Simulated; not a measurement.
# Sr4Cu2O6, r2SCAN +U: a self-consistent calculation at fixed positions

Program: an electronic-structure code (development build), plane waves with its own PAW datasets. The cell matches entry 2002247 of the Crystallography Open Database, at 0.974 times its volume per atom.

## Input

Lengths are in Å, energies in eV and positions fractional. Keys for the starting density, mixing and convergence are left out.

```yaml
crystal:
  lattice:
    - [-12.57878437, 3.87832633, 3.45500186]
    - [6.28939219, -1.93916316, 1.72750093]
    - [6.28939219, 1.93916316, -1.72750093]
  atoms:
    - { symbol: Sr, position: [0.25, 0.3524, 0.8524] }
    - { symbol: Sr, position: [0.75, 0.3524, 0.8524] }
    - { symbol: Sr, position: [0.25, 0.6476, 0.1476] }
    - { symbol: Sr, position: [0.75, 0.6476, 0.1476] }
    - { symbol: Cu, position: [0.25, 0.0, 0.5] }
    - { symbol: Cu, position: [0.75, 0.0, 0.5] }
    - { symbol: O, position: [0.25, 0.154, 0.654] }
    - { symbol: O, position: [0.75, 0.154, 0.654] }
    - { symbol: O, position: [0.25, 0.846, 0.346] }
    - { symbol: O, position: [0.75, 0.846, 0.346] }
    - { symbol: O, position: [0.0, 0.0, 0.0] }
    - { symbol: O, position: [0.5, 0.0, 0.0] }
kpoints:
  mp_grid: { grid: [4, 5, 5], shift: [0.0, 0.0, 0.5] }
magnetization:
  spin_polarized: true
scf:
  occupations: { method: fermi_dirac, width: 0.0349 }
hamiltonian:
  pseudopotentials: { kind: paw }
  xc: r2scan
  hubbard:
    projectors: all-electron-ortho-atomic
    sites:
      - { species: Cu, l: d, u_eff: 4.2 }
      - { species: O, l: p, u_eff: 6.87 }
basis:
  ecutwfc: 500
```

## Result

- Free energy: -30894.8542 eV per cell, -2574.5712 eV per atom (its zero depends on the PAW datasets)
- Energy extrapolated to zero smearing: -30894.8542 eV per cell
- Valence electrons: 114
- k-points at the start of the run: 51 (the crystal's symmetry wasn't imposed)
- Spin: collinear
- Total spin moment of the cell: about 0.0 μB

Electrons near each atom are the smooth valence density's integral over a sphere (radii in Å: Sr 1.40, Cu 1.40, O 0.95). The spheres may overlap, only waves up to 11 Å⁻¹ are summed, and the values aren't ionic charges. The spin moments are the program's own, from other spheres that don't overlap.

| Atom | Electrons | Spin moment, μB |
|---|---|---|
| Sr 1 | 8.13 | 0.00 |
| Sr 2 | 8.13 | 0.00 |
| Sr 3 | 8.13 | 0.00 |
| Sr 4 | 8.13 | 0.00 |
| Cu 5 | 19.11 | 0.71 |
| Cu 6 | 19.11 | -0.71 |
| O 7 | 5.78 | 0.07 |
| O 8 | 5.78 | -0.07 |
| O 9 | 5.78 | 0.07 |
| O 10 | 5.78 | -0.07 |
| O 11 | 5.84 | 0.00 |
| O 12 | 5.84 | 0.00 |

Long-wave Fourier components of the smooth valence density, as its integral over the cell times exp(-iG·r), in electrons:

| h k l | d, Å | Re | Im |
|---|---|---|---|
| 2 -1 -1 | 6.289 | 29.4 | 0.00 |
| 0 0 1 | 3.706 | -18.6 | 0.00 |
| 2 -1 0 | 3.706 | -18.6 | 0.00 |
| 0 1 0 | 3.332 | 38.7 | 0.00 |
| 2 0 -1 | 3.332 | 38.7 | 0.00 |
| 4 -2 -2 | 3.145 | 7.66 | 0.00 |
| 2 -1 -2 | 2.847 | -17.9 | 0.00 |
| 4 -2 -1 | 2.847 | -17.9 | 0.00 |
| 2 -2 -1 | 2.666 | 34.2 | 0.00 |
| 4 -1 -2 | 2.666 | 34.2 | 0.00 |
| 2 0 0 | 2.580 | -50.5 | 0.00 |
| 0 1 -1 | 2.580 | -50.5 | 0.00 |
| 0 1 1 | 2.387 | -8.59 | 0.00 |
| 4 -1 -1 | 2.387 | -8.59 | 0.00 |

This state isn't known to be the ground state.
